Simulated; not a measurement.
# Na2S4Sb2, a composed functional: a self-consistent calculation at fixed positions

Program: an electronic-structure code (development build), plane waves with its own PAW datasets. The cell is strained, with displaced atoms. It was generated, and needn't be a real material.

## Input

Lengths are in Å, energies in eV and positions fractional. Keys for the starting density, mixing and convergence are left out.

```yaml
crystal:
  lattice:
    - [5.98124, -0.136594, 0.278445]
    - [-0.143831, 5.869772, 0.052376]
    - [-2.458244, -2.631824, 5.647347]
  atoms:
    - { symbol: Na, position: [0.381187, 0.601037, 0.725003] }
    - { symbol: Na, position: [0.6352, 0.374995, 0.2515] }
    - { symbol: S, position: [0.315768, 0.111868, 0.737778] }
    - { symbol: S, position: [0.693771, 0.850075, 0.25983] }
    - { symbol: Sb, position: [0.125615, 0.867073, 0.268569] }
    - { symbol: Sb, position: [0.894474, 0.086849, 0.734322] }
    - { symbol: S, position: [0.134443, 0.31317, 0.254471] }
    - { symbol: S, position: [0.864047, 0.695909, 0.777129] }
kpoints:
  mp_grid: { grid: [3, 4, 3], shift: [0.0, 0.0, 0.5] }
magnetization:
  spin_polarized: false
scf:
  occupations: { method: fermi_dirac }
  lower_state_search: "off"
hamiltonian:
  pseudopotentials: { kind: paw }
  xc: { exchange: rpw86, correlation: vwn5 }
basis:
  ecutwfc: 420
```

## Result

- Free energy: -19940.5154 eV per cell, -2492.5644 eV per atom (its zero depends on the PAW datasets)
- Energy extrapolated to zero smearing: -19940.5150 eV per cell
- Valence electrons: 72
- k-points at the start of the run: 19
- Spin: not polarised

Electrons near each atom are the smooth valence density's integral over a sphere (radii in Å: Na 1.40, S 1.32, Sb 1.40). The spheres may overlap, only waves up to 11 Å⁻¹ are summed, and the values aren't ionic charges.

| Atom | Electrons |
|---|---|
| Na 1 | 8.24 |
| Na 2 | 8.22 |
| S 3 | 5.34 |
| S 4 | 5.31 |
| Sb 5 | 12.87 |
| Sb 6 | 12.97 |
| S 7 | 5.29 |
| S 8 | 5.37 |

Long-wave Fourier components of the smooth valence density, as the integral over the cell of the density times exp(-iG·r), in electrons:

| h k l | d, Å | Re | Im |
|---|---|---|---|
| 0 0 1 | 5.782 | -4.00 | -0.15 |
| 1 0 0 | 5.574 | 10.1 | -0.45 |
| 0 1 0 | 5.341 | 9.53 | 2.62 |
| 0 1 -1 | 5.116 | -4.46 | -2.83 |
| 1 0 -1 | 5.027 | 2.69 | 1.61 |
| 1 -1 0 | 4.284 | 11.6 | -1.14 |
| 1 1 -1 | 4.062 | -1.56 | -0.19 |
| 1 1 0 | 3.536 | 21.0 | 1.51 |
| 1 -1 1 | 3.532 | -21.2 | 3.71 |
| 1 0 1 | 3.438 | -1.94 | 1.60 |
| 1 -1 -1 | 3.359 | 20.3 | -6.15 |
| 0 1 1 | 3.302 | 0.68 | 1.55 |
| 1 1 -2 | 3.146 | -20.1 | 1.33 |
| 0 1 -2 | 3.144 | -2.95 | -2.34 |

This state isn't known to be the ground state.
